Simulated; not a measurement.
# IrF6K, LDA with spin-orbit coupling: a self-consistent calculation at fixed positions

Program: an electronic-structure code (development build), plane waves with its own PAW datasets. The cell is a known structure type with other elements put in, at an estimated volume. It was generated, and needn't be a real material.

## Input

Lengths are in Å, energies in eV and positions fractional. Keys for the starting density, mixing and convergence are left out.

```yaml
crystal:
  lattice:
    - [5.018064, 0.0, 0.0]
    - [-0.627193, 4.978711, 0.0]
    - [-0.627193, -0.711155, 4.927666]
  atoms:
    - { symbol: Ir, position: [0.0, 0.0, 0.0], spin: 1, spin_axis: [0.9365, -0.23996, 0.25572] }
    - { symbol: F, position: [0.717, 0.789, 0.103] }
    - { symbol: F, position: [0.103, 0.717, 0.789] }
    - { symbol: F, position: [0.789, 0.103, 0.717] }
    - { symbol: F, position: [0.283, 0.211, 0.897] }
    - { symbol: F, position: [0.897, 0.283, 0.211] }
    - { symbol: F, position: [0.211, 0.897, 0.283] }
    - { symbol: K, position: [0.5, 0.5, 0.5] }
kpoints:
  mp_grid: { grid: [4, 4, 4], shift: [0.0, 0.0, 0.0] }
magnetization:
  noncollinear: true
  spin_orbit: true
scf:
  occupations: { method: fermi_dirac }
hamiltonian:
  pseudopotentials: { kind: paw_fr }
  xc: lda
basis:
  ecutwfc: 420
```

## Result

- Free energy: -17951.1932 eV per cell, -2243.8991 eV per atom (its zero depends on the PAW datasets)
- Energy extrapolated to zero smearing: -17951.1489 eV per cell
- Valence electrons: 68
- k-points at the start of the run: 36
- Spin: spinor wavefunctions
- Total spin moment of the cell: about (0.6, -0.4, -0.1) μB

Electrons near each atom are the smooth valence density's integral over a sphere (radii in Å: Ir 1.40, F 0.96, K 1.40). The spheres may overlap, only waves up to 11 Å⁻¹ are summed, and the values aren't ionic charges. The spin moments are the program's own, under a smooth weight round each atom that overlaps its neighbours', so an atom can show some of a neighbour's spin and they needn't add up to the total.

| Atom | Electrons | Spin moment (x, y, z), μB |
|---|---|---|
| Ir 1 | 17.64 | 0.31, -0.23, -0.03 |
| F 2 | 6.74 | 0.06, -0.05, -0.01 |
| F 3 | 6.74 | 0.07, -0.04, 0.00 |
| F 4 | 6.74 | 0.06, -0.05, -0.01 |
| F 5 | 6.74 | 0.06, -0.05, -0.01 |
| F 6 | 6.74 | 0.07, -0.04, 0.00 |
| F 7 | 6.74 | 0.06, -0.05, -0.01 |
| K 8 | 7.77 | 0.00, 0.00, 0.00 |

Long-wave Fourier components of the smooth valence density, as its integral over the cell times exp(-iG·r), in electrons:

| h k l | d, Å | Re | Im |
|---|---|---|---|
| 0 0 1 | 4.928 | 17.1 | 0.00 |
| 1 0 0 | 4.928 | 17.1 | 0.00 |
| 0 1 0 | 4.928 | 17.1 | 0.00 |
| 1 0 -1 | 3.764 | 14.4 | 0.00 |
| 1 -1 0 | 3.764 | 14.4 | 0.00 |
| 0 1 -1 | 3.764 | 14.4 | 0.00 |
| 0 1 1 | 3.259 | 18.0 | 0.00 |
| 1 0 1 | 3.259 | 18.0 | 0.00 |
| 1 1 0 | 3.259 | 18.0 | 0.00 |
| 1 -1 -1 | 2.991 | 11.2 | 0.00 |
| 1 -1 1 | 2.991 | 11.2 | 0.00 |
| 1 1 -1 | 2.991 | 11.2 | 0.00 |
| 1 1 1 | 2.509 | -18.8 | 0.00 |
| 0 0 2 | 2.464 | -2.71 | 0.00 |

This state isn't known to be the ground state.
